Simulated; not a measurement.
# BiF6K2Na, PBE: a self-consistent calculation at fixed positions

Program: an electronic-structure code (development build), plane waves with its own PAW datasets. The cell is a known structure type with other elements put in, then strained and with its atoms displaced. It was generated, and needn't be a real material.

## Input

Lengths are in Å, energies in eV and positions fractional. Keys for the starting density, mixing and convergence are left out.

```yaml
crystal:
  lattice:
    - [0.068959, 4.194008, 4.326773]
    - [4.310602, 0.003368, 4.392364]
    - [4.369092, 4.318089, -0.055122]
  atoms:
    - { symbol: Bi, position: [0.992798, 0.026607, 0.965247] }
    - { symbol: F, position: [0.769342, 0.227335, 0.210744] }
    - { symbol: F, position: [0.262317, 0.747272, 0.214363] }
    - { symbol: F, position: [0.244521, 0.748555, 0.764684] }
    - { symbol: F, position: [0.809352, 0.22955, 0.773225] }
    - { symbol: F, position: [0.216631, 0.245736, 0.798719] }
    - { symbol: F, position: [0.756682, 0.761512, 0.234146] }
    - { symbol: K, position: [0.247265, 0.250529, 0.249888] }
    - { symbol: K, position: [0.780296, 0.734156, 0.773988] }
    - { symbol: Na, position: [0.521844, 0.478421, 0.489752] }
kpoints:
  mp_grid: { grid: [4, 4, 4], shift: [0.0, 0.5, 0.5] }
magnetization:
  spin_polarized: false
scf:
  occupations: { method: fermi_dirac }
  lower_state_search: "off"
hamiltonian:
  pseudopotentials: { kind: paw }
  xc: pbe
basis:
  ecutwfc: 420
```

## Result

- Free energy: -21809.8271 eV per cell, -2180.9827 eV per atom (its zero depends on the PAW datasets)
- Energy extrapolated to zero smearing: -21809.8271 eV per cell
- Valence electrons: 84
- k-points at the start of the run: 32
- Spin: not polarised

Electrons near each atom are the smooth valence density's integral over a sphere (radii in Å: Bi 1.40, F 0.96, K 1.40, Na 1.40). The spheres may overlap, only waves up to 11 Å⁻¹ are summed, and the values aren't ionic charges.

| Atom | Electrons |
|---|---|
| Bi 1 | 14.70 |
| F 2 | 6.81 |
| F 3 | 6.72 |
| F 4 | 6.76 |
| F 5 | 7.16 |
| F 6 | 6.79 |
| F 7 | 6.72 |
| K 8 | 7.80 |
| K 9 | 7.81 |
| Na 10 | 8.40 |

Long-wave Fourier components of the smooth valence density, as its integral over the cell times exp(-iG·r), in electrons:

| h k l | d, Å | Re | Im |
|---|---|---|---|
| 0 0 1 | 5.074 | 11.7 | 1.63 |
| 1 1 1 | 4.989 | 6.96 | 0.56 |
| 0 1 0 | 4.981 | 4.93 | -2.44 |
| 1 0 0 | 4.881 | 9.39 | 0.88 |
| 1 1 0 | 4.386 | 17.8 | -3.04 |
| 0 1 1 | 4.304 | 17.6 | 0.36 |
| 1 0 1 | 4.252 | 18.5 | 6.49 |
| 0 1 -1 | 3.096 | 13.9 | -2.47 |
| 1 2 1 | 3.077 | 13.9 | -1.58 |
| 1 1 2 | 3.071 | 14.6 | -1.41 |
| 1 0 -1 | 3.067 | 14.4 | -6.47 |
| 2 1 1 | 3.011 | 14.6 | 2.24 |
| 1 -1 0 | 2.981 | 13.7 | 4.07 |
| 1 1 -1 | 2.659 | -0.92 | -2.74 |

This state isn't known to be the ground state.
